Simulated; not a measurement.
# Pr8Ge6, PBE: a self-consistent calculation at fixed positions

Program: an electronic-structure code (development build), plane waves with its own PAW datasets. The cell matches entry 2310910 of the Crystallography Open Database, at 0.988 times its volume per atom.

## Input

Lengths are in Å, energies in eV and positions fractional. Keys for the starting density, mixing and convergence are left out.

```yaml
crystal:
  lattice:
    - [-4.557378, 4.557378, 4.557378]
    - [4.557378, -4.557378, 4.557378]
    - [4.557378, 4.557378, -4.557378]
  atoms:
    - { symbol: Pr, position: [0.148, 0.148, 0.148] }
    - { symbol: Pr, position: [0.852, 0.5, 0.0] }
    - { symbol: Pr, position: [0.5, 0.0, 0.352] }
    - { symbol: Pr, position: [0.0, 0.852, 0.5] }
    - { symbol: Pr, position: [0.352, 0.5, 0.0] }
    - { symbol: Pr, position: [0.648, 0.648, 0.648] }
    - { symbol: Pr, position: [0.0, 0.352, 0.5] }
    - { symbol: Pr, position: [0.5, 0.0, 0.852] }
    - { symbol: Ge, position: [0.25, 0.625, 0.375] }
    - { symbol: Ge, position: [0.375, 0.25, 0.625] }
    - { symbol: Ge, position: [0.75, 0.875, 0.125] }
    - { symbol: Ge, position: [0.125, 0.75, 0.875] }
    - { symbol: Ge, position: [0.625, 0.375, 0.25] }
    - { symbol: Ge, position: [0.875, 0.125, 0.75] }
kpoints:
  mp_grid: { grid: [3, 3, 3], shift: [0.0, 0.0, 0.0] }
magnetization:
  spin_polarized: false
scf:
  occupations: { method: fermi_dirac }
  lower_state_search: "off"
hamiltonian:
  pseudopotentials: { kind: paw }
  xc: pbe
basis:
  ecutwfc: 420
```

## Result

- Free energy: -81253.0043 eV per cell, -5803.7860 eV per atom (its zero depends on the PAW datasets)
- Energy extrapolated to zero smearing: -81251.2853 eV per cell
- Valence electrons: 188
- k-points at the start of the run: 4
- Spin: not polarised

Electrons near each atom are the smooth valence density's integral over a sphere (radii in Å: Pr 1.40, Ge 1.40). The spheres may overlap, only waves up to 11 Å⁻¹ are summed, and the values aren't ionic charges.

| Atom | Electrons |
|---|---|
| Pr 1 | 10.43 |
| Pr 2 | 10.43 |
| Pr 3 | 10.43 |
| Pr 4 | 10.43 |
| Pr 5 | 10.43 |
| Pr 6 | 10.43 |
| Pr 7 | 10.43 |
| Pr 8 | 10.43 |
| Ge 9 | 13.00 |
| Ge 10 | 13.00 |
| Ge 11 | 13.00 |
| Ge 12 | 13.00 |
| Ge 13 | 13.00 |
| Ge 14 | 13.00 |

Long-wave Fourier components of the smooth valence density, as its integral over the cell times exp(-iG·r), in electrons:

| h k l | d, Å | Re | Im |
|---|---|---|---|
| 0 1 1 | 3.721 | 3.22 | 16.9 |
| 0 1 -2 | 3.721 | 3.22 | 16.9 |
| 0 2 -1 | 3.721 | -3.22 | 16.9 |
| 1 0 1 | 3.721 | 3.22 | 16.9 |
| 1 0 -2 | 3.721 | -3.22 | -16.9 |
| 1 1 0 | 3.721 | 3.22 | 16.9 |
| 1 1 -2 | 3.721 | -3.22 | -16.9 |
| 1 -2 0 | 3.721 | 3.22 | 16.9 |
| 1 -2 1 | 3.721 | -3.22 | -16.9 |
| 2 0 -1 | 3.721 | 3.22 | -16.9 |
| 2 -1 0 | 3.721 | -3.22 | 16.9 |
| 2 -1 -1 | 3.721 | -3.22 | 16.9 |
| 0 0 2 | 3.223 | -2.58 | 0.00 |
| 0 2 0 | 3.223 | -2.58 | 0.00 |

This state isn't known to be the ground state.
